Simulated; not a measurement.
# Ho4Ge4Ti4Si, PBE: a self-consistent calculation at fixed positions

Program: an electronic-structure code (development build), plane waves with its own PAW datasets. The cell is a crystal's, with a point defect. It was generated, and needn't be a real material.

## Input

Lengths are in Å, energies in eV and positions fractional. Keys for the starting density, mixing and convergence are left out.

```yaml
crystal:
  lattice:
    - [8.222196, 0.001188, -0.019719]
    - [0.000594, 4.107297, -0.005878]
    - [-0.018582, -0.011079, 7.72242]
  atoms:
    - { symbol: Ho, position: [0.119772, 0.238147, 0.653083] }
    - { symbol: Ho, position: [0.624473, 0.245659, 0.659647] }
    - { symbol: Ho, position: [0.374418, 0.74924, 0.341232] }
    - { symbol: Ho, position: [0.876193, 0.755999, 0.342853] }
    - { symbol: Ge, position: [0.127664, 0.25923, 0.247942] }
    - { symbol: Ge, position: [0.620259, 0.264325, 0.253087] }
    - { symbol: Ge, position: [0.369693, 0.743882, 0.747145] }
    - { symbol: Ge, position: [0.872006, 0.746832, 0.747566] }
    - { symbol: Ti, position: [0.380764, 0.267257, 0.001505] }
    - { symbol: Ti, position: [0.881179, 0.23645, 0.997991] }
    - { symbol: Ti, position: [0.122703, 0.750007, 0.994451] }
    - { symbol: Ti, position: [0.631196, 0.741854, 0.005073] }
    - { symbol: Si, position: [0.646774, 0.748612, 0.507276] }
kpoints:
  mp_grid: { grid: [3, 5, 3], shift: [0.0, 0.5, 0.5] }
magnetization:
  spin_polarized: false
scf:
  occupations: { method: fermi_dirac }
  lower_state_search: "off"
hamiltonian:
  pseudopotentials: { kind: paw }
  xc: pbe
basis:
  ecutwfc: 420
```

## Result

- Free energy: -73086.4864 eV per cell, -5622.0374 eV per atom (its zero depends on the PAW datasets)
- Energy extrapolated to zero smearing: -73085.1277 eV per cell
- Valence electrons: 192
- k-points at the start of the run: 23
- Spin: not polarised

Electrons near each atom are the smooth valence density's integral over a sphere (radii in Å: Ho 1.40, Ge 1.40, Ti 1.40, Si 1.40). The spheres may overlap, only waves up to 11 Å⁻¹ are summed, and the values aren't ionic charges.

| Atom | Electrons |
|---|---|
| Ho 1 | 18.95 |
| Ho 2 | 19.37 |
| Ho 3 | 19.06 |
| Ho 4 | 19.22 |
| Ge 5 | 13.10 |
| Ge 6 | 13.08 |
| Ge 7 | 13.06 |
| Ge 8 | 13.15 |
| Ti 9 | 10.79 |
| Ti 10 | 10.80 |
| Ti 11 | 10.79 |
| Ti 12 | 10.79 |
| Si 13 | 4.08 |

Long-wave Fourier components of the smooth valence density, as its integral over the cell times exp(-iG·r), in electrons:

| h k l | d, Å | Re | Im |
|---|---|---|---|
| 1 0 0 | 8.222 | -1.39 | 2.85 |
| 0 0 1 | 7.722 | -2.55 | 0.00 |
| 1 0 -1 | 5.643 | 2.55 | -3.07 |
| 1 0 1 | 5.615 | 0.75 | -1.04 |
| 2 0 0 | 4.111 | 0.70 | -2.02 |
| 0 1 0 | 4.107 | -0.86 | 2.25 |
| 0 0 2 | 3.861 | -32.4 | -0.91 |
| 1 1 0 | 3.675 | 1.37 | 0.20 |
| 1 -1 0 | 3.674 | 4.45 | 1.21 |
| 2 0 -1 | 3.636 | -7.53 | 2.22 |
| 0 1 -1 | 3.631 | -9.79 | -3.64 |
| 0 1 1 | 3.622 | 6.29 | 0.11 |
| 2 0 1 | 3.622 | 8.86 | 1.04 |
| 1 0 -2 | 3.502 | 0.23 | 1.25 |

This state isn't known to be the ground state.
